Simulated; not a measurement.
# Al2Be2Os, PBE with spin-orbit coupling: a self-consistent calculation at fixed positions

Program: an electronic-structure code (development build), plane waves with its own PAW datasets. The cell is a known structure type with other elements put in, then strained and with its atoms displaced. It was generated, and needn't be a real material.

## Input

Lengths are in Å, energies in eV and positions fractional. Keys for the starting density, mixing and convergence are left out.

```yaml
crystal:
  lattice:
    - [3.27442, -0.003282, -0.001314]
    - [-1.640052, 2.834783, 0.001043]
    - [-0.002263, 0.000769, 5.636002]
  atoms:
    - { symbol: Al, position: [0.328783, 0.667595, 0.378807] }
    - { symbol: Al, position: [0.676604, 0.318138, 0.62611] }
    - { symbol: Be, position: [0.345129, 0.69904, 0.733409] }
    - { symbol: Be, position: [0.686493, 0.337167, 0.274441] }
    - { symbol: Os, position: [0.984525, 0.991501, 0.00089] }
kpoints:
  mp_grid: { grid: [6, 6, 3], shift: [0.0, 0.0, 0.0] }
magnetization:
  noncollinear: true
  spin_orbit: true
scf:
  occupations: { method: fermi_dirac }
hamiltonian:
  pseudopotentials: { kind: paw_fr }
  xc: pbe
basis:
  ecutwfc: 420
```

## Result

- Free energy: -12668.3502 eV per cell, -2533.6700 eV per atom (its zero depends on the PAW datasets)
- Energy extrapolated to zero smearing: -12668.3150 eV per cell
- Valence electrons: 26
- k-points at the start of the run: 56
- Spin: spinor wavefunctions, with every site's spin moment under 0.01 μB

Electrons near each atom are the smooth valence density's integral over a sphere (radii in Å: Al 1.40, Be 1.31, Os 1.40). The spheres may overlap, only waves up to 11 Å⁻¹ are summed, and the values aren't ionic charges.

| Atom | Electrons |
|---|---|
| Al 1 | 3.36 |
| Al 2 | 3.38 |
| Be 3 | 3.19 |
| Be 4 | 3.17 |
| Os 5 | 14.78 |

Long-wave Fourier components of the smooth valence density, as its integral over the cell times exp(-iG·r), in electrons:

| h k l | d, Å | Re | Im |
|---|---|---|---|
| 0 0 1 | 5.636 | 10.2 | -0.02 |
| 1 -1 0 | 2.837 | 7.21 | 0.40 |
| 0 1 0 | 2.833 | 7.60 | 0.52 |
| 1 0 0 | 2.833 | 7.48 | 0.92 |
| 0 0 2 | 2.818 | 7.38 | -0.03 |
| 1 -1 -1 | 2.535 | 8.23 | 0.41 |
| 1 -1 1 | 2.534 | 7.23 | 0.26 |
| 0 1 1 | 2.532 | 7.05 | 0.50 |
| 1 0 -1 | 2.531 | 7.05 | 0.83 |
| 0 1 -1 | 2.531 | 8.17 | 0.33 |
| 1 0 1 | 2.530 | 8.14 | 0.56 |
| 1 -1 -2 | 2.000 | 4.69 | 0.26 |
| 1 -1 2 | 1.999 | 5.42 | 0.14 |
| 1 0 -2 | 1.998 | 5.39 | 0.53 |

This state isn't known to be the ground state.
